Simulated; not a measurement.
# Ca8Au8Pb4, PBE: a self-consistent calculation at fixed positions

Program: an electronic-structure code (development build), plane waves with its own PAW datasets. The cell is strained, with displaced atoms. It was generated, and needn't be a real material.

## Input

Lengths are in Å, energies in eV and positions fractional. Keys for the starting density, mixing and convergence are left out.

```yaml
crystal:
  lattice:
    - [8.139439, -0.04958, -0.028415]
    - [-0.063103, 8.133236, 3.740107]
    - [-0.027047, 0.005426, 7.468813]
  atoms:
    - { symbol: Ca, position: [0.178084, 0.650059, 0.467242] }
    - { symbol: Ca, position: [0.145873, 0.674742, 0.92799] }
    - { symbol: Ca, position: [0.343443, 0.146218, 0.191981] }
    - { symbol: Ca, position: [0.350335, 0.208024, 0.62673] }
    - { symbol: Ca, position: [0.807634, 0.337581, 0.060657] }
    - { symbol: Ca, position: [0.819705, 0.324723, 0.61323] }
    - { symbol: Ca, position: [0.684167, 0.816074, 0.329718] }
    - { symbol: Ca, position: [0.668979, 0.81106, 0.830922] }
    - { symbol: Au, position: [0.614962, 0.131894, 0.407586] }
    - { symbol: Au, position: [0.621379, 0.116727, 0.954567] }
    - { symbol: Au, position: [0.857487, 0.594014, 0.194951] }
    - { symbol: Au, position: [0.884379, 0.596769, 0.684817] }
    - { symbol: Au, position: [0.365461, 0.873683, 0.08404] }
    - { symbol: Au, position: [0.360859, 0.890332, 0.571707] }
    - { symbol: Au, position: [0.104503, 0.330513, 0.331652] }
    - { symbol: Au, position: [0.130619, 0.386643, 0.803795] }
    - { symbol: Pb, position: [0.018039, 0.001173, 0.998925] }
    - { symbol: Pb, position: [0.98896, 0.994752, 0.496163] }
    - { symbol: Pb, position: [0.478496, 0.523804, 0.257873] }
    - { symbol: Pb, position: [0.494433, 0.491598, 0.760435] }
kpoints:
  mp_grid: { grid: [3, 3, 3], shift: [0.5, 0.0, 0.5] }
magnetization:
  spin_polarized: false
scf:
  occupations: { method: gaussian, width: 0.0944 }
  lower_state_search: "off"
hamiltonian:
  pseudopotentials: { kind: paw }
  xc: pbe
basis:
  ecutwfc: 420
```

## Result

- Free energy: -167367.2060 eV per cell, -8368.3603 eV per atom (its zero depends on the PAW datasets)
- Energy extrapolated to zero smearing: -167367.1773 eV per cell
- Valence electrons: 288
- k-points at the start of the run: 14
- Spin: not polarised

Electrons near each atom are the smooth valence density's integral over a sphere (radii in Å: Ca 1.40, Au 1.40, Pb 1.40). The spheres may overlap, only waves up to 11 Å⁻¹ are summed, and the values aren't ionic charges.

| Atom | Electrons |
|---|---|
| Ca 1 | 8.58 |
| Ca 2 | 8.47 |
| Ca 3 | 8.60 |
| Ca 4 | 8.52 |
| Ca 5 | 8.57 |
| Ca 6 | 8.53 |
| Ca 7 | 8.47 |
| Ca 8 | 8.42 |
| Au 9 | 17.89 |
| Au 10 | 17.89 |
| Au 11 | 17.87 |
| Au 12 | 17.99 |
| Au 13 | 17.86 |
| Au 14 | 17.88 |
| Au 15 | 17.85 |
| Au 16 | 17.94 |
| Pb 17 | 12.00 |
| Pb 18 | 12.02 |
| Pb 19 | 12.04 |
| Pb 20 | 12.06 |

Long-wave Fourier components of the smooth valence density, as its integral over the cell times exp(-iG·r), in electrons:

| h k l | d, Å | Re | Im |
|---|---|---|---|
| 1 0 0 | 8.139 | -0.68 | -1.14 |
| 0 1 0 | 8.130 | -3.24 | -6.26 |
| 0 1 1 | 6.790 | -0.72 | -7.80 |
| 0 0 1 | 6.783 | -4.17 | -2.68 |
| 1 -1 0 | 5.787 | -37.4 | -6.23 |
| 1 1 0 | 5.717 | -33.0 | -7.99 |
| 1 -1 -1 | 5.244 | -3.95 | 0.84 |
| 1 0 -1 | 5.214 | -6.45 | -1.24 |
| 1 0 1 | 5.207 | 0.74 | 13.7 |
| 1 1 1 | 5.185 | -3.46 | -0.30 |
| 0 2 1 | 4.389 | -7.30 | 5.09 |
| 0 1 -1 | 4.384 | 3.84 | 15.7 |
| 2 0 0 | 4.069 | 8.64 | 2.12 |
| 0 2 0 | 4.065 | 15.1 | -2.56 |

This state isn't known to be the ground state.
